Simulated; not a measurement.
# TmSe, PBE: a self-consistent calculation at fixed positions

Program: an electronic-structure code (development build), plane waves with its own PAW datasets. The cell is a known structure type with other elements put in, then strained and with its atoms displaced. It was generated, and needn't be a real material.

## Input

Lengths are in Å, energies in eV and positions fractional. Keys for the starting density, mixing and convergence are left out.

```yaml
crystal:
  lattice:
    - [0.002721, 2.939441, 2.939005]
    - [2.946884, 0.000562, 2.941164]
    - [2.940754, 2.93547, 0.006692]
  atoms:
    - { symbol: Tm, position: [0.003488, 0.024334, 0.9529] }
    - { symbol: Se, position: [0.517858, 0.513529, 0.478871] }
kpoints:
  mp_grid: { grid: [5, 5, 5], shift: [0.5, 0.5, 0.0] }
magnetization:
  spin_polarized: false
scf:
  occupations: { method: fermi_dirac }
  lower_state_search: "off"
hamiltonian:
  pseudopotentials: { kind: paw }
  xc: pbe
basis:
  ecutwfc: 420
```

## Result

- Free energy: -18384.4249 eV per cell, -9192.2124 eV per atom (its zero depends on the PAW datasets)
- Energy extrapolated to zero smearing: -18384.2480 eV per cell
- Valence electrons: 39
- k-points at the start of the run: 63
- Spin: not polarised

Electrons near each atom are the smooth valence density's integral over a sphere (radii in Å: Tm 1.40, Se 1.40). The spheres may overlap, only waves up to 11 Å⁻¹ are summed, and the values aren't ionic charges.

| Atom | Electrons |
|---|---|
| Tm 1 | 20.90 |
| Se 2 | 15.20 |

Long-wave Fourier components of the smooth valence density, as the integral over the cell of the density times exp(-iG·r), in electrons:

| h k l | d, Å | Re | Im |
|---|---|---|---|
| 1 1 1 | 3.397 | 4.99 | 2.81 |
| 0 1 0 | 3.396 | 4.93 | -1.57 |
| 1 0 0 | 3.393 | 5.16 | 0.96 |
| 0 0 1 | 3.387 | 4.45 | 3.37 |
| 0 1 1 | 2.942 | 26.3 | 2.75 |
| 1 0 1 | 2.937 | 25.8 | 4.45 |
| 1 1 0 | 2.937 | 26.0 | -4.83 |
| 1 2 1 | 2.082 | 20.1 | -1.59 |
| 1 -1 0 | 2.080 | 20.1 | 1.37 |
| 2 1 1 | 2.078 | 20.0 | -0.21 |
| 1 1 2 | 2.078 | 19.1 | 5.46 |
| 1 0 -1 | 2.075 | 19.3 | -5.74 |
| 0 1 -1 | 2.075 | 18.8 | -7.00 |
| 0 2 1 | 1.776 | 3.52 | 0.14 |

This state isn't known to be the ground state. Spin polarisation was switched off, and a magnetic state may lie much lower.
